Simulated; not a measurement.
# S6CdAu, a composed functional: a self-consistent calculation at fixed positions

Program: an electronic-structure code (development build), plane waves with its own PAW datasets. The cell is a known structure type with other elements put in, then strained and with its atoms displaced. It was generated, and needn't be a real material.

## Input

Lengths are in Å, energies in eV and positions fractional. Keys for the starting density, mixing and convergence are left out.

```yaml
crystal:
  lattice:
    - [6.123971, 0.020688, 0.108049]
    - [-3.044069, 5.366131, -0.038881]
    - [-2.953109, 1.798468, 5.745288]
  atoms:
    - { symbol: S, position: [0.256683, 0.085661, 0.808089] }
    - { symbol: S, position: [0.865524, 0.369041, 0.834925] }
    - { symbol: S, position: [0.634076, 0.748186, 0.83715] }
    - { symbol: S, position: [0.749813, 0.924362, 0.216611] }
    - { symbol: S, position: [0.127782, 0.644708, 0.213327] }
    - { symbol: S, position: [0.352754, 0.29105, 0.206253] }
    - { symbol: Cd, position: [0.538684, 0.563687, 0.461611] }
    - { symbol: Au, position: [0.996306, 0.967367, 0.062182] }
kpoints:
  mp_grid: { grid: [2, 2, 2], shift: [0, 0, 0] }
magnetization:
  spin_polarized: false
scf:
  occupations: { method: gaussian, width: 0.2543 }
hamiltonian:
  pseudopotentials: { kind: paw }
  xc:
    exchange: pbe
    correlation: pbe
    exx: { coeff: 0.223, omega: 0.193 }
basis:
  ecutwfc: 420
```

## Result

The hybrid ran on the mesh above. Its free energy and density were then corrected to a 4×4×3 mesh, by adding the change that a PBE run showed between the two meshes.

- Free energy: -26814.4104 eV per cell, -3351.8013 eV per atom (its zero depends on the PAW datasets)
- Valence electrons: 75
- k-points at the start of the run: 8
- Spin: not polarised

Electrons near each atom are the smooth valence density's integral over a sphere (radii in Å: S 1.32, Cd 1.40, Au 1.40). The spheres may overlap, only waves up to 11 Å⁻¹ are summed, and the values aren't ionic charges.

| Atom | Electrons |
|---|---|
| S 1 | 4.96 |
| S 2 | 4.95 |
| S 3 | 5.12 |
| S 4 | 5.77 |
| S 5 | 5.31 |
| S 6 | 5.20 |
| Cd 7 | 18.90 |
| Au 8 | 18.68 |

Long-wave Fourier components of the smooth valence density, as its integral over the cell times exp(-iG·r), in electrons:

| h k l | d, Å | Re | Im |
|---|---|---|---|
| 0 0 1 | 5.792 | 7.99 | -11.7 |
| 1 0 0 | 5.148 | -0.66 | 4.37 |
| 0 1 0 | 5.128 | 0.53 | 9.96 |
| 1 -1 -1 | 5.034 | -3.93 | 5.63 |
| 1 -1 0 | 4.585 | 33.4 | 0.52 |
| 0 1 1 | 4.583 | 32.8 | -4.66 |
| 1 0 -1 | 4.479 | 31.1 | -0.16 |
| 1 0 1 | 3.425 | 23.7 | -4.27 |
| 0 1 -1 | 3.370 | 20.0 | -2.12 |
| 1 -1 -2 | 3.316 | 21.8 | 2.63 |
| 1 1 0 | 3.102 | 16.8 | -5.04 |
| 1 -2 -1 | 3.084 | 17.5 | 2.17 |
| 2 -1 -1 | 3.061 | 15.7 | -3.30 |
| 1 -1 1 | 2.945 | -0.54 | -11.5 |

This state isn't known to be the ground state.
